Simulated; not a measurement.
# F6ZrV, PBE with spin-orbit coupling: a self-consistent calculation at fixed positions

Program: an electronic-structure code (development build), plane waves with its own PAW datasets. The cell is strained, with displaced atoms. It was generated, and needn't be a real material.

## Input

Lengths are in Å, energies in eV and positions fractional. Keys for the starting density, mixing and convergence are left out.

```yaml
crystal:
  lattice:
    - [0.02803, 4.086763, 4.089967]
    - [4.079595, 0.045117, 4.07288]
    - [4.111225, 4.101306, 0.013487]
  atoms:
    - { symbol: F, position: [0.282925, 0.81146, 0.17895] }
    - { symbol: F, position: [0.206505, 0.779005, 0.721321] }
    - { symbol: F, position: [0.704451, 0.221777, 0.813593] }
    - { symbol: F, position: [0.763625, 0.181782, 0.277082] }
    - { symbol: F, position: [0.257532, 0.210119, 0.763028] }
    - { symbol: F, position: [0.710781, 0.752826, 0.2723] }
    - { symbol: Zr, position: [0.991615, 0.969591, 0.992962] }
    - { symbol: V, position: [0.446039, 0.518062, 0.485933] }
kpoints:
  mp_grid: { grid: [4, 4, 4], shift: [0.0, 0.0, 0.5] }
magnetization:
  noncollinear: true
  spin_orbit: true
scf:
  occupations: { method: methfessel_paxton, width: 0.0648 }
hamiltonian:
  pseudopotentials: { kind: paw_fr }
  xc: pbe
basis:
  ecutwfc: 420
```

## Result

- Free energy: -11954.0489 eV per cell, -1494.2561 eV per atom (its zero depends on the PAW datasets)
- Energy extrapolated to zero smearing: -11954.0460 eV per cell
- Valence electrons: 67
- k-points at the start of the run: 32
- Spin: spinor wavefunctions, with every site's spin moment under 0.01 μB

Electrons near each atom are the smooth valence density's integral over a sphere (radii in Å: F 0.96, Zr 1.40, V 1.40). The spheres may overlap, only waves up to 11 Å⁻¹ are summed, and the values aren't ionic charges.

| Atom | Electrons |
|---|---|
| F 1 | 6.76 |
| F 2 | 6.79 |
| F 3 | 6.75 |
| F 4 | 6.72 |
| F 5 | 6.74 |
| F 6 | 6.74 |
| Zr 7 | 10.67 |
| V 8 | 12.11 |

Long-wave Fourier components of the smooth valence density, as its integral over the cell times exp(-iG·r), in electrons:

| h k l | d, Å | Re | Im |
|---|---|---|---|
| 1 1 1 | 4.740 | -3.62 | -0.98 |
| 0 0 1 | 4.719 | 0.66 | -0.44 |
| 1 0 0 | 4.696 | -4.20 | -3.01 |
| 0 1 0 | 4.670 | 7.02 | 2.96 |
| 0 1 1 | 4.081 | 29.4 | -1.02 |
| 1 1 0 | 4.075 | 27.5 | 3.29 |
| 1 0 1 | 4.071 | 28.1 | 5.04 |
| 1 1 2 | 2.904 | 3.04 | 2.82 |
| 2 1 1 | 2.891 | 0.99 | 7.93 |
| 1 0 -1 | 2.885 | 0.76 | -0.98 |
| 1 2 1 | 2.882 | 2.62 | -3.10 |
| 0 1 -1 | 2.869 | 4.43 | -1.07 |
| 1 -1 0 | 2.861 | 2.98 | 1.39 |
| 1 2 2 | 2.471 | -1.56 | 0.13 |

A later search on this cell and these settings reached a state 240 meV per atom lower, so the state above isn't the ground state.
